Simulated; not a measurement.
# Ag2Fe2O4, r2SCAN +U: a self-consistent calculation at fixed positions

Program: an electronic-structure code (development build), plane waves with its own PAW datasets. The cell is a known structure type with other elements put in, at an estimated volume. It was generated, and needn't be a real material.

## Input

Lengths are in Å, energies in eV and positions fractional. Keys for the starting density, mixing and convergence are left out.

```yaml
crystal:
  lattice:
    - [2.78835788, 0.0, 0.0]
    - [-1.39417845, 2.414791, 0.0]
    - [0.0, 0.0, 10.9558477]
  atoms:
    - { symbol: Ag, position: [0.3333, 0.6667, 0.25] }
    - { symbol: Ag, position: [0.6666, 0.3333, 0.75] }
    - { symbol: Fe, position: [0.0, 0.0, 0.0], spin: 4.0 }
    - { symbol: Fe, position: [0.0, 0.0, 0.5], spin: -4.0 }
    - { symbol: O, position: [0.3333, 0.6667, 0.0765] }
    - { symbol: O, position: [0.6666, 0.3333, 0.5765] }
    - { symbol: O, position: [0.3333, 0.6667, 0.4235] }
    - { symbol: O, position: [0.6667, 0.3334, 0.9235] }
kpoints:
  mp_grid: { grid: [7, 7, 2], shift: [0.0, 0.0, 0.0] }
magnetization:
  spin_polarized: true
scf:
  occupations: { method: gaussian, width: 0.0117 }
hamiltonian:
  pseudopotentials: { kind: paw }
  xc: r2scan
  hubbard: { projectors: atomic, sites: [{ species: Fe, l: d, u_eff: 1.69 }] }
basis:
  ecutwfc: 500
```

## Result

- Free energy: -26446.3888 eV per cell, -3305.7986 eV per atom (its zero depends on the PAW datasets)
- Energy extrapolated to zero smearing: -26446.3888 eV per cell
- Valence electrons: 94
- k-points at the start of the run: 50
- Spin: collinear
- Total spin moment of the cell: about 0.0 μB

Electrons near each atom are the smooth valence density's integral over a sphere (radii in Å: Ag 1.40, Fe 1.40, O 0.95). The spheres may overlap, only waves up to 11 Å⁻¹ are summed, and the values aren't ionic charges. The spin moments are the program's own, from other spheres that don't overlap.

| Atom | Electrons | Spin moment, μB |
|---|---|---|
| Ag 1 | 18.79 | 0.00 |
| Ag 2 | 18.79 | 0.00 |
| Fe 3 | 18.30 | 0.85 |
| Fe 4 | 18.30 | -0.85 |
| O 5 | 6.02 | -0.02 |
| O 6 | 6.02 | 0.02 |
| O 7 | 6.02 | 0.02 |
| O 8 | 6.02 | -0.02 |

Long-wave Fourier components of the smooth valence density, as its integral over the cell times exp(-iG·r), in electrons:

| h k l | d, Å | Re | Im |
|---|---|---|---|
| 0 0 2 | 5.478 | 7.81 | 0.00 |
| 0 0 4 | 2.739 | 39.6 | 0.00 |
| 0 1 0 | 2.415 | 1.73 | 0.00 |
| 1 0 0 | 2.415 | 1.72 | 0.00 |
| 1 -1 0 | 2.415 | 1.72 | -0.01 |
| 0 1 1 | 2.358 | 23.6 | 0.00 |
| 0 1 -1 | 2.358 | -23.6 | 0.00 |
| 1 0 1 | 2.358 | -23.6 | -0.01 |
| 1 0 -1 | 2.358 | 23.6 | 0.01 |
| 1 -1 1 | 2.358 | 23.6 | 0.01 |
| 1 -1 -1 | 2.358 | -23.6 | -0.01 |
| 0 1 2 | 2.210 | 23.9 | 0.00 |
| 0 1 -2 | 2.210 | 23.9 | 0.00 |
| 1 0 2 | 2.210 | 24.0 | 0.00 |

This state isn't known to be the ground state.
